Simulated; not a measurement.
# Mn2S4Cs4, PBE: a self-consistent calculation at fixed positions

Program: an electronic-structure code (development build), plane waves with its own PAW datasets. The cell is a slab in vacuum. It was generated, and needn't be a real material.

## Input

Lengths are in Å, energies in eV and positions fractional. Keys for the starting density, mixing and convergence are left out.

```yaml
crystal:
  lattice:
    - [8.492905, 0.0, 0.0]
    - [1.096465, 9.784496, 0.0]
    - [0.0, 0.0, 20.4686609]
  atoms:
    - { symbol: Mn, position: [0.017428, 0.967552, 0.41526898] }
    - { symbol: Mn, position: [0.197979, 0.75815, 0.51324606] }
    - { symbol: S, position: [0.031663, 0.971141, 0.53942255] }
    - { symbol: S, position: [0.505402, 0.310668, 0.58473102] }
    - { symbol: S, position: [0.440832, 0.744245, 0.56089561] }
    - { symbol: S, position: [0.063039, 0.5595, 0.56792549] }
    - { symbol: Cs, position: [0.406826, 0.043642, 0.47237322] }
    - { symbol: Cs, position: [0.79125, 0.703246, 0.44899633] }
    - { symbol: Cs, position: [0.848264, 0.309645, 0.48957944] }
    - { symbol: Cs, position: [0.346828, 0.431522, 0.43379958] }
kpoints:
  mp_grid: { grid: [2, 2, 1], shift: [0.0, 0.5, 0.0] }
magnetization:
  spin_polarized: false
scf:
  occupations: { method: fermi_dirac }
  lower_state_search: "off"
hamiltonian:
  pseudopotentials: { kind: paw }
  xc: pbe
efield:
  axis: 3
  dipole_correction: true
basis:
  ecutwfc: 420
```

## Result

- Free energy: -34083.4809 eV per cell, -3408.3481 eV per atom (its zero depends on the PAW datasets)
- Energy extrapolated to zero smearing: -34083.0492 eV per cell
- Valence electrons: 90
- k-points at the start of the run: 2
- Spin: not polarised

Electrons near each atom are the smooth valence density's integral over a sphere (radii in Å: Mn 1.40, S 1.32, Cs 1.40). The spheres may overlap, only waves up to 11 Å⁻¹ are summed, and the values aren't ionic charges.

| Atom | Electrons |
|---|---|
| Mn 1 | 13.91 |
| Mn 2 | 14.11 |
| S 3 | 5.09 |
| S 4 | 4.96 |
| S 5 | 5.09 |
| S 6 | 4.99 |
| Cs 7 | 6.68 |
| Cs 8 | 6.68 |
| Cs 9 | 6.67 |
| Cs 10 | 6.67 |

Long-wave Fourier components of the smooth valence density, as its integral over the cell times exp(-iG·r), in electrons:

| h k l | d, Å | Re | Im |
|---|---|---|---|
| 0 0 1 | 20.469 | -82.9 | -5.10 |
| 0 0 2 | 10.234 | 63.9 | 8.45 |
| 0 1 0 | 9.784 | 8.18 | 15.6 |
| 0 1 1 | 8.828 | -7.34 | -21.9 |
| 0 1 -1 | 8.828 | -7.46 | -8.28 |
| 1 0 0 | 8.440 | 14.2 | -17.1 |
| 1 0 1 | 7.803 | -11.5 | 9.78 |
| 1 0 -1 | 7.803 | -14.6 | 22.4 |
| 0 1 2 | 7.072 | 5.84 | 24.8 |
| 0 1 -2 | 7.072 | 4.75 | 2.45 |
| 0 0 3 | 6.823 | -39.5 | -9.06 |
| 1 1 0 | 6.775 | 24.2 | 7.50 |
| 1 0 2 | 6.511 | 6.71 | -3.44 |
| 1 0 -2 | 6.511 | 12.9 | -23.6 |

This state isn't known to be the ground state.
